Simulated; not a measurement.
# AuRu3O6, PBE: a self-consistent calculation at fixed positions

Program: an electronic-structure code (development build), plane waves with its own PAW datasets. The cell is a known structure type with other elements put in, at an estimated volume. It was generated, and needn't be a real material.

## Input

Lengths are in Å, energies in eV and positions fractional. Keys for the starting density, mixing and convergence are left out.

```yaml
crystal:
  lattice:
    - [3.186907, 0.0, 0.0]
    - [-0.076676, 4.83279, 0.0]
    - [-1.363933, -0.110627, 5.927569]
  atoms:
    - { symbol: Au, position: [0.0, 0.0, 0.0] }
    - { symbol: Ru, position: [0.388, 0.478, 0.2379] }
    - { symbol: Ru, position: [0.612, 0.522, 0.7621] }
    - { symbol: O, position: [0.162, 0.303, 0.885] }
    - { symbol: O, position: [0.838, 0.697, 0.115] }
    - { symbol: O, position: [0.484, 0.741, 0.478] }
    - { symbol: O, position: [0.516, 0.259, 0.522] }
    - { symbol: O, position: [0.13, 0.797, 0.793] }
    - { symbol: O, position: [0.87, 0.203, 0.207] }
    - { symbol: Ru, position: [0.0, 0.0, 0.5] }
kpoints:
  mp_grid: { grid: [6, 4, 3], shift: [0.0, 0.5, 0.0] }
magnetization:
  spin_polarized: false
scf:
  occupations: { method: fermi_dirac }
  lower_state_search: "off"
hamiltonian:
  pseudopotentials: { kind: paw }
  xc: pbe
basis:
  ecutwfc: 420
```

## Result

- Free energy: -34171.0753 eV per cell, -3417.1075 eV per atom (its zero depends on the PAW datasets)
- Energy extrapolated to zero smearing: -34170.9862 eV per cell
- Valence electrons: 103
- k-points at the start of the run: 36
- Spin: not polarised

Electrons near each atom are the smooth valence density's integral over a sphere (radii in Å: Au 1.40, Ru 1.40, O 0.95). The spheres may overlap, only waves up to 11 Å⁻¹ are summed, and the values aren't ionic charges.

| Atom | Electrons |
|---|---|
| Au 1 | 20.50 |
| Ru 2 | 15.82 |
| Ru 3 | 15.82 |
| O 4 | 5.95 |
| O 5 | 5.95 |
| O 6 | 5.84 |
| O 7 | 5.84 |
| O 8 | 6.05 |
| O 9 | 6.05 |
| Ru 10 | 15.81 |

Long-wave Fourier components of the smooth valence density, as its integral over the cell times exp(-iG·r), in electrons:

| h k l | d, Å | Re | Im |
|---|---|---|---|
| 0 0 1 | 5.928 | 4.97 | 0.00 |
| 0 1 0 | 4.832 | 1.81 | 0.00 |
| 0 1 -1 | 3.780 | 4.03 | 0.00 |
| 0 1 1 | 3.712 | -5.21 | 0.00 |
| 1 0 0 | 3.105 | 8.69 | 0.00 |
| 1 0 -1 | 3.046 | 16.0 | 0.00 |
| 0 0 2 | 2.964 | 4.15 | 0.00 |
| 1 -1 0 | 2.636 | 33.6 | 0.00 |
| 1 1 0 | 2.589 | 29.9 | 0.00 |
| 1 -1 -1 | 2.588 | -6.76 | 0.00 |
| 1 1 -1 | 2.566 | -11.5 | 0.00 |
| 0 1 -2 | 2.548 | 30.2 | 0.00 |
| 1 0 1 | 2.527 | 12.0 | 0.00 |
| 0 1 2 | 2.506 | 31.6 | 0.00 |

This state isn't known to be the ground state.
